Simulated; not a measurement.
# SbCl3, a composed functional: a self-consistent calculation at fixed positions

Program: an electronic-structure code (development build), plane waves with its own PAW datasets. The system is an isolated atom, molecule or cluster in a periodic box.

## Input

Lengths are in Å, energies in eV and positions fractional. Keys for the starting density, mixing and convergence are left out.

```yaml
crystal:
  lattice:
    - [13.845987, 0.0, 0.0]
    - [0.0, 12.608766, 0.0]
    - [0.0, 0.0, 12.865065]
  atoms:
    - { symbol: Sb, position: [0.519252617, 0.532240288, 0.561550513] }
    - { symbol: Cl, position: [0.361399504, 0.442690266, 0.527787858] }
    - { symbol: Cl, position: [0.573181583, 0.603138586, 0.388955104] }
    - { symbol: Cl, position: [0.638600496, 0.396861414, 0.611044896] }
kpoints:
  mp_grid: { grid: [1, 1, 1], shift: [0.0, 0.0, 0.0] }
magnetization:
  spin_polarized: false
scf:
  occupations: { method: fermi_dirac }
  lower_state_search: "off"
hamiltonian:
  pseudopotentials: { kind: paw }
  xc: { exchange: r2scan, correlation: pbe }
basis:
  ecutwfc: 500
```

## Result

- Free energy: -9752.7247 eV per cell, -2438.1812 eV per atom (its zero depends on the PAW datasets)
- Energy extrapolated to zero smearing: -9752.7247 eV per cell
- Valence electrons: 36
- k-points at the start of the run: 1
- Spin: not polarised

Electrons near each atom are the smooth valence density's integral over a sphere (radii in Å: Sb 1.40, Cl 1.28). The spheres may overlap, only waves up to 11 Å⁻¹ are summed, and the values aren't ionic charges.

| Atom | Electrons |
|---|---|
| Sb 1 | 12.76 |
| Cl 2 | 6.16 |
| Cl 3 | 6.16 |
| Cl 4 | 6.18 |

Long-wave Fourier components of the smooth valence density, as its integral over the cell times exp(-iG·r), in electrons:

| h k l | d, Å | Re | Im |
|---|---|---|---|
| 1 0 0 | 13.846 | -29.1 | 4.75 |
| 0 0 1 | 12.865 | -30.3 | 6.45 |
| 0 1 0 | 12.609 | -31.1 | 0.40 |
| 1 0 1 | 9.425 | 23.5 | -7.42 |
| 1 0 -1 | 9.425 | 25.7 | 2.07 |
| 1 1 0 | 9.322 | 24.5 | -5.44 |
| 1 -1 0 | 9.322 | 26.2 | -1.05 |
| 0 1 1 | 9.005 | 30.9 | -6.30 |
| 0 1 -1 | 9.005 | 21.9 | 5.80 |
| 1 1 1 | 7.549 | -22.8 | 10.6 |
| 1 1 -1 | 7.549 | -18.3 | -3.79 |
| 1 -1 1 | 7.549 | -18.7 | 2.01 |
| 1 -1 -1 | 7.549 | -26.6 | -2.20 |
| 2 0 0 | 6.923 | 14.2 | -8.02 |

This state isn't known to be the ground state.
